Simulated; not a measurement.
# S7SeY4K2Cu2, a composed functional: a self-consistent calculation at fixed positions

Program: an electronic-structure code (development build), plane waves with its own PAW datasets. The cell is a crystal's, with a point defect. It was generated, and needn't be a real material.

## Input

Lengths are in Å, energies in eV and positions fractional. Keys for the starting density, mixing and convergence are left out.

```yaml
crystal:
  lattice:
    - [3.913582, -0.023697, -0.035892]
    - [1.996846, -6.590952, -0.012009]
    - [0.124274, 0.012162, -13.708779]
  atoms:
    - { symbol: S, position: [0.225888, 0.468898, 0.364967] }
    - { symbol: S, position: [0.72033, 0.522911, 0.883713] }
    - { symbol: S, position: [0.731621, 0.554259, 0.610044] }
    - { symbol: Se, position: [0.273862, 0.492386, 0.100302] }
    - { symbol: "Y", position: [0.3896, 0.262415, 0.936685] }
    - { symbol: "Y", position: [0.631271, 0.724368, 0.454008] }
    - { symbol: "Y", position: [0.591817, 0.740781, 0.061974] }
    - { symbol: "Y", position: [0.373535, 0.25969, 0.571619] }
    - { symbol: S, position: [0.010045, 0.022911, 0.007059] }
    - { symbol: S, position: [0.063665, 0.005919, 0.515757] }
    - { symbol: K, position: [0.112384, 0.794993, 0.737778] }
    - { symbol: K, position: [0.909684, 0.233461, 0.255056] }
    - { symbol: S, position: [0.440858, 0.082408, 0.759011] }
    - { symbol: S, position: [0.561129, 0.864904, 0.225037] }
    - { symbol: Cu, position: [0.813441, 0.339656, 0.755693] }
    - { symbol: Cu, position: [0.183476, 0.662721, 0.241519] }
kpoints:
  mp_grid: { grid: [5, 3, 2], shift: [0.5, 0.0, 0.0] }
magnetization:
  spin_polarized: true
scf:
  occupations: { method: fermi_dirac }
hamiltonian:
  pseudopotentials: { kind: paw }
  xc:
    exchange: { pbe: { weight: 1.0, kappa: 0.771, mu: 0.2611 } }
    correlation: { pbe: 1.0 }
basis:
  ecutwfc: 420
```

## Result

- Free energy: -43748.5534 eV per cell, -2734.2846 eV per atom (its zero depends on the PAW datasets)
- Energy extrapolated to zero smearing: -43748.5389 eV per cell
- Valence electrons: 158
- k-points at the start of the run: 16
- Spin: collinear, with every site's spin moment under 0.01 μB

Electrons near each atom are the smooth valence density's integral over a sphere (radii in Å: S 1.32, Se 1.40, Y 1.40, K 1.40, Cu 1.40). The spheres may overlap, only waves up to 11 Å⁻¹ are summed, and the values aren't ionic charges.

| Atom | Electrons |
|---|---|
| S 1 | 5.50 |
| S 2 | 5.57 |
| S 3 | 5.52 |
| Se 4 | 15.48 |
| Y 5 | 8.96 |
| Y 6 | 8.91 |
| Y 7 | 9.19 |
| Y 8 | 8.85 |
| S 9 | 5.44 |
| S 10 | 5.47 |
| K 11 | 7.95 |
| K 12 | 7.89 |
| S 13 | 5.40 |
| S 14 | 5.52 |
| Cu 15 | 18.66 |
| Cu 16 | 19.02 |

Long-wave Fourier components of the smooth valence density, as its integral over the cell times exp(-iG·r), in electrons:

| h k l | d, Å | Re | Im |
|---|---|---|---|
| 0 0 1 | 13.707 | 10.7 | -4.04 |
| 0 0 2 | 6.854 | -19.4 | -14.7 |
| 0 1 0 | 6.579 | -30.6 | 0.97 |
| 0 1 -1 | 5.936 | -39.5 | -9.54 |
| 0 1 1 | 5.926 | 23.5 | 7.26 |
| 0 1 -2 | 4.751 | 3.11 | -5.77 |
| 0 1 2 | 4.741 | 17.2 | 6.49 |
| 0 0 3 | 4.569 | -6.68 | -5.94 |
| 1 1 0 | 3.763 | 10.9 | 2.99 |
| 0 1 -3 | 3.756 | 1.57 | -11.1 |
| 0 1 3 | 3.749 | 4.47 | 3.01 |
| 1 0 0 | 3.738 | 0.66 | -11.4 |
| 1 1 1 | 3.645 | 26.3 | 8.55 |
| 1 0 1 | 3.623 | -30.9 | -8.44 |

This state isn't known to be the ground state.
